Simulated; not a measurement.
# Ge4Cu2Fe4, r2SCAN: a self-consistent calculation at fixed positions

Program: an electronic-structure code (development build), plane waves with its own PAW datasets. The cell is strained, with displaced atoms. It was generated, and needn't be a real material.

## Input

Lengths are in Å, energies in eV and positions fractional. Keys for the starting density, mixing and convergence are left out.

```yaml
crystal:
  lattice:
    - [4.945853, 0.018718, 0.013921]
    - [0.014927, 3.95999, 0.020837]
    - [0.018951, 0.03557, 6.750652]
  atoms:
    - { symbol: Ge, position: [0.230375, 0.48108, 0.780665] }
    - { symbol: Ge, position: [0.737819, 0.563701, 0.196578] }
    - { symbol: Cu, position: [0.029555, 0.062478, 0.971387] }
    - { symbol: Cu, position: [0.533488, 0.024403, 0.975781] }
    - { symbol: Fe, position: [0.286639, 0.507635, 0.181395] }
    - { symbol: Fe, position: [0.773337, 0.507883, 0.828998] }
    - { symbol: Fe, position: [0.0384, 0.458721, 0.502707] }
    - { symbol: Fe, position: [0.558741, 0.478023, 0.510195] }
    - { symbol: Ge, position: [0.208865, 0.007657, 0.388405] }
    - { symbol: Ge, position: [0.797672, 0.085265, 0.641088] }
kpoints:
  mp_grid: { grid: [4, 5, 3], shift: [0.5, 0.0, 0.5] }
magnetization:
  spin_polarized: false
scf:
  occupations: { method: fermi_dirac, width: 0.1406 }
  lower_state_search: "off"
hamiltonian:
  pseudopotentials: { kind: paw }
  xc: r2scan
basis:
  ecutwfc: 500
```

## Result

- Free energy: -48412.5063 eV per cell, -4841.2506 eV per atom (its zero depends on the PAW datasets)
- Energy extrapolated to zero smearing: -48412.2076 eV per cell
- Valence electrons: 158
- k-points at the start of the run: 30
- Spin: not polarised

Electrons near each atom are the smooth valence density's integral over a sphere (radii in Å: Ge 1.40, Cu 1.40, Fe 1.40). The spheres may overlap, only waves up to 11 Å⁻¹ are summed, and the values aren't ionic charges.

| Atom | Electrons |
|---|---|
| Ge 1 | 13.51 |
| Ge 2 | 13.22 |
| Cu 3 | 18.86 |
| Cu 4 | 18.78 |
| Fe 5 | 15.96 |
| Fe 6 | 16.47 |
| Fe 7 | 16.94 |
| Fe 8 | 16.31 |
| Ge 9 | 13.32 |
| Ge 10 | 13.89 |

Long-wave Fourier components of the smooth valence density, as its integral over the cell times exp(-iG·r), in electrons:

| h k l | d, Å | Re | Im |
|---|---|---|---|
| 0 0 1 | 6.750 | 7.63 | 8.83 |
| 1 0 0 | 4.946 | 6.59 | 2.29 |
| 1 0 1 | 4.000 | -22.4 | 9.89 |
| 1 0 -1 | 3.979 | 12.0 | -4.51 |
| 0 1 0 | 3.960 | -21.6 | -15.9 |
| 0 1 1 | 3.431 | 34.0 | 5.53 |
| 0 1 -1 | 3.400 | 13.1 | -1.15 |
| 0 0 2 | 3.375 | 20.7 | 6.49 |
| 1 1 0 | 3.103 | 3.04 | -8.83 |
| 1 -1 0 | 3.080 | 5.66 | 4.98 |
| 1 1 1 | 2.832 | -16.1 | 1.82 |
| 1 -1 -1 | 2.807 | 11.2 | 12.7 |
| 1 1 -1 | 2.807 | -0.17 | 0.54 |
| 1 -1 1 | 2.797 | -9.81 | -6.53 |

This state isn't known to be the ground state.
